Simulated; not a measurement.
# Y2Se6Ag2Ba2, PBE: a self-consistent calculation at fixed positions

Program: an electronic-structure code (development build), plane waves with its own PAW datasets. The cell is strained, with displaced atoms. It was generated, and needn't be a real material.

## Input

Lengths are in Å, energies in eV and positions fractional. Keys for the starting density, mixing and convergence are left out.

```yaml
crystal:
  lattice:
    - [4.308409, 0.072294, 0.055098]
    - [2.034567, -7.01688, -0.088679]
    - [-0.138246, -0.176223, -10.481601]
  atoms:
    - { symbol: "Y", position: [0.994752, 0.019205, 0.985585] }
    - { symbol: "Y", position: [0.968265, 0.000717, 0.507489] }
    - { symbol: Se, position: [0.617995, 0.722647, 0.966248] }
    - { symbol: Se, position: [0.338582, 0.276239, 0.438387] }
    - { symbol: Se, position: [0.378385, 0.267641, 0.048004] }
    - { symbol: Se, position: [0.698736, 0.730568, 0.557566] }
    - { symbol: Ag, position: [0.550011, 0.957584, 0.743807] }
    - { symbol: Ag, position: [0.476447, 0.087763, 0.235979] }
    - { symbol: Se, position: [0.138064, 0.83622, 0.24272] }
    - { symbol: Se, position: [0.945756, 0.156026, 0.736721] }
    - { symbol: Ba, position: [0.261175, 0.476066, 0.756457] }
    - { symbol: Ba, position: [0.735545, 0.496746, 0.225767] }
kpoints:
  mp_grid: { grid: [4, 3, 2], shift: [0.5, 0.5, 0.5] }
magnetization:
  spin_polarized: false
scf:
  occupations: { method: fermi_dirac }
  lower_state_search: "off"
hamiltonian:
  pseudopotentials: { kind: paw }
  xc: pbe
basis:
  ecutwfc: 420
```

## Result

- Free energy: -67609.2013 eV per cell, -5634.1001 eV per atom (its zero depends on the PAW datasets)
- Energy extrapolated to zero smearing: -67609.2013 eV per cell
- Valence electrons: 176
- k-points at the start of the run: 12
- Spin: not polarised

Electrons near each atom are the smooth valence density's integral over a sphere (radii in Å: Y 1.40, Se 1.40, Ag 1.40, Ba 1.40). The spheres may overlap, only waves up to 11 Å⁻¹ are summed, and the values aren't ionic charges.

| Atom | Electrons |
|---|---|
| Y 1 | 8.80 |
| Y 2 | 8.88 |
| Se 3 | 15.04 |
| Se 4 | 15.08 |
| Se 5 | 15.29 |
| Se 6 | 15.12 |
| Ag 7 | 18.19 |
| Ag 8 | 18.27 |
| Se 9 | 15.08 |
| Se 10 | 15.32 |
| Ba 11 | 7.37 |
| Ba 12 | 7.38 |

Long-wave Fourier components of the smooth valence density, as its integral over the cell times exp(-iG·r), in electrons:

| h k l | d, Å | Re | Im |
|---|---|---|---|
| 0 0 1 | 10.475 | 3.08 | -0.27 |
| 0 1 0 | 7.047 | 41.9 | -6.60 |
| 0 1 1 | 5.938 | -6.93 | 3.51 |
| 0 1 -1 | 5.761 | 4.39 | -4.27 |
| 0 0 2 | 5.237 | -12.1 | -10.1 |
| 0 1 2 | 4.271 | -19.2 | 1.01 |
| 1 0 0 | 4.156 | -25.7 | -0.38 |
| 0 1 -2 | 4.139 | -25.9 | 8.93 |
| 1 1 0 | 4.080 | -28.0 | 4.17 |
| 1 0 -1 | 3.909 | 14.1 | -10.1 |
| 1 1 -1 | 3.821 | -10.3 | -1.44 |
| 1 0 1 | 3.819 | -32.5 | 3.99 |
| 1 1 1 | 3.784 | 19.6 | -7.88 |
| 0 2 0 | 3.524 | -17.3 | -6.34 |

This state isn't known to be the ground state.
